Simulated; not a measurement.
# Sn2Y2Hg2, r2SCAN: a self-consistent calculation at fixed positions

Program: an electronic-structure code (development build), plane waves with its own PAW datasets. The cell is a known structure type with other elements put in, at an estimated volume. It was generated, and needn't be a real material.

## Input

Lengths are in Å, energies in eV and positions fractional. Keys for the starting density, mixing and convergence are left out.

```yaml
crystal:
  lattice:
    - [2.412972, 4.17939, 0.0]
    - [-2.412972, 4.17939, 0.0]
    - [0.0, 0.0, 7.675496]
  atoms:
    - { symbol: Sn, position: [0.6667, 0.6666, 0.47249] }
    - { symbol: Sn, position: [0.3334, 0.3333, 0.97249] }
    - { symbol: "Y", position: [0.0, 0.0, 0.2498] }
    - { symbol: "Y", position: [0.0, 0.0, 0.7498] }
    - { symbol: Hg, position: [0.6667, 0.6666, 0.07] }
    - { symbol: Hg, position: [0.3334, 0.3333, 0.57] }
kpoints:
  mp_grid: { grid: [4, 4, 3], shift: [0.0, 0.0, 0.0] }
magnetization:
  spin_polarized: false
scf:
  occupations: { method: fermi_dirac, width: 0.107 }
  lower_state_search: "off"
hamiltonian:
  pseudopotentials: { kind: paw }
  xc: r2scan
basis:
  ecutwfc: 500
```

## Result

- Free energy: -47455.3321 eV per cell, -7909.2220 eV per atom (its zero depends on the PAW datasets)
- Energy extrapolated to zero smearing: -47455.2565 eV per cell
- Valence electrons: 90
- k-points at the start of the run: 17
- Spin: not polarised

Electrons near each atom are the smooth valence density's integral over a sphere (radii in Å: Sn 1.40, Y 1.40, Hg 1.40). The spheres may overlap, only waves up to 11 Å⁻¹ are summed, and the values aren't ionic charges.

| Atom | Electrons |
|---|---|
| Sn 1 | 12.33 |
| Sn 2 | 12.33 |
| Y 3 | 8.78 |
| Y 4 | 8.78 |
| Hg 5 | 18.74 |
| Hg 6 | 18.74 |

Long-wave Fourier components of the smooth valence density, as its integral over the cell times exp(-iG·r), in electrons:

| h k l | d, Å | Re | Im |
|---|---|---|---|
| 0 1 0 | 4.179 | -11.6 | -0.01 |
| 1 0 0 | 4.179 | -11.6 | 0.01 |
| 1 1 0 | 4.179 | -11.6 | 0.00 |
| 0 0 2 | 3.838 | 24.2 | -16.3 |
| 0 1 1 | 3.671 | 13.5 | 6.37 |
| 0 1 -1 | 3.671 | -13.5 | 6.36 |
| 1 0 1 | 3.671 | 13.5 | 6.36 |
| 1 0 -1 | 3.671 | -13.5 | 6.37 |
| 1 1 1 | 3.671 | -13.5 | -6.37 |
| 1 1 -1 | 3.671 | 13.5 | -6.37 |
| 0 1 2 | 2.827 | -24.3 | 6.48 |
| 0 1 -2 | 2.827 | -24.3 | -6.48 |
| 1 0 2 | 2.827 | -24.3 | 6.48 |
| 1 0 -2 | 2.827 | -24.3 | -6.48 |

This state isn't known to be the ground state.
